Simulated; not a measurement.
# Se4Hg4, BLYP: a self-consistent calculation at fixed positions

Program: an electronic-structure code (development build), plane waves with its own PAW datasets. The cell is strained, with displaced atoms. It was generated, and needn't be a real material.

## Input

Lengths are in Å, energies in eV and positions fractional. Keys for the starting density, mixing and convergence are left out.

```yaml
crystal:
  lattice:
    - [-3.082331, 3.073966, 6.163636]
    - [3.077715, -3.078838, 6.163765]
    - [3.082899, 3.079278, -0.002372]
  atoms:
    - { symbol: Se, position: [0.123894, 0.136882, 0.499363] }
    - { symbol: Se, position: [0.12754, 0.626156, 0.009657] }
    - { symbol: Se, position: [0.628553, 0.121374, 0.008227] }
    - { symbol: Se, position: [0.628866, 0.616313, 0.496195] }
    - { symbol: Hg, position: [0.997316, 0.996808, 0.001272] }
    - { symbol: Hg, position: [0.001761, 0.494131, 0.503754] }
    - { symbol: Hg, position: [0.491397, 0.009029, 0.512237] }
    - { symbol: Hg, position: [0.503996, 0.496352, 0.000907] }
kpoints:
  mp_grid: { grid: [3, 3, 4], shift: [0.5, 0.5, 0.5] }
magnetization:
  spin_polarized: false
scf:
  occupations: { method: fermi_dirac }
  lower_state_search: "off"
hamiltonian:
  pseudopotentials: { kind: paw }
  xc: blyp
basis:
  ecutwfc: 420
```

## Result

- Free energy: -77285.4852 eV per cell, -9660.6857 eV per atom (its zero depends on the PAW datasets)
- Energy extrapolated to zero smearing: -77285.4822 eV per cell
- Valence electrons: 144
- k-points at the start of the run: 18
- Spin: not polarised

Electrons near each atom are the smooth valence density's integral over a sphere (radii in Å: Se 1.40, Hg 1.40). The spheres may overlap, only waves up to 11 Å⁻¹ are summed, and the values aren't ionic charges.

| Atom | Electrons |
|---|---|
| Se 1 | 15.08 |
| Se 2 | 15.04 |
| Se 3 | 15.06 |
| Se 4 | 15.04 |
| Hg 5 | 18.56 |
| Hg 6 | 18.60 |
| Hg 7 | 18.56 |
| Hg 8 | 18.57 |

Long-wave Fourier components of the smooth valence density, as its integral over the cell times exp(-iG·r), in electrons:

| h k l | d, Å | Re | Im |
|---|---|---|---|
| 0 1 0 | 7.112 | -1.08 | -2.75 |
| 1 0 0 | 7.112 | 0.42 | -0.03 |
| 1 1 0 | 6.164 | -0.21 | 0.24 |
| 0 0 1 | 4.357 | 0.01 | -0.47 |
| 1 -1 0 | 4.353 | 0.03 | -1.05 |
| 1 0 -1 | 3.718 | -0.44 | 2.05 |
| 1 2 0 | 3.716 | -2.41 | 4.77 |
| 2 1 0 | 3.716 | -0.45 | 2.14 |
| 0 1 1 | 3.716 | 1.78 | 3.66 |
| 0 1 -1 | 3.715 | 1.12 | 1.69 |
| 1 0 1 | 3.713 | -0.10 | 0.62 |
| 1 1 -1 | 3.560 | 56.1 | 50.4 |
| 1 1 1 | 3.556 | 58.1 | 47.1 |
| 0 2 0 | 3.556 | 56.2 | -47.1 |

This state isn't known to be the ground state.
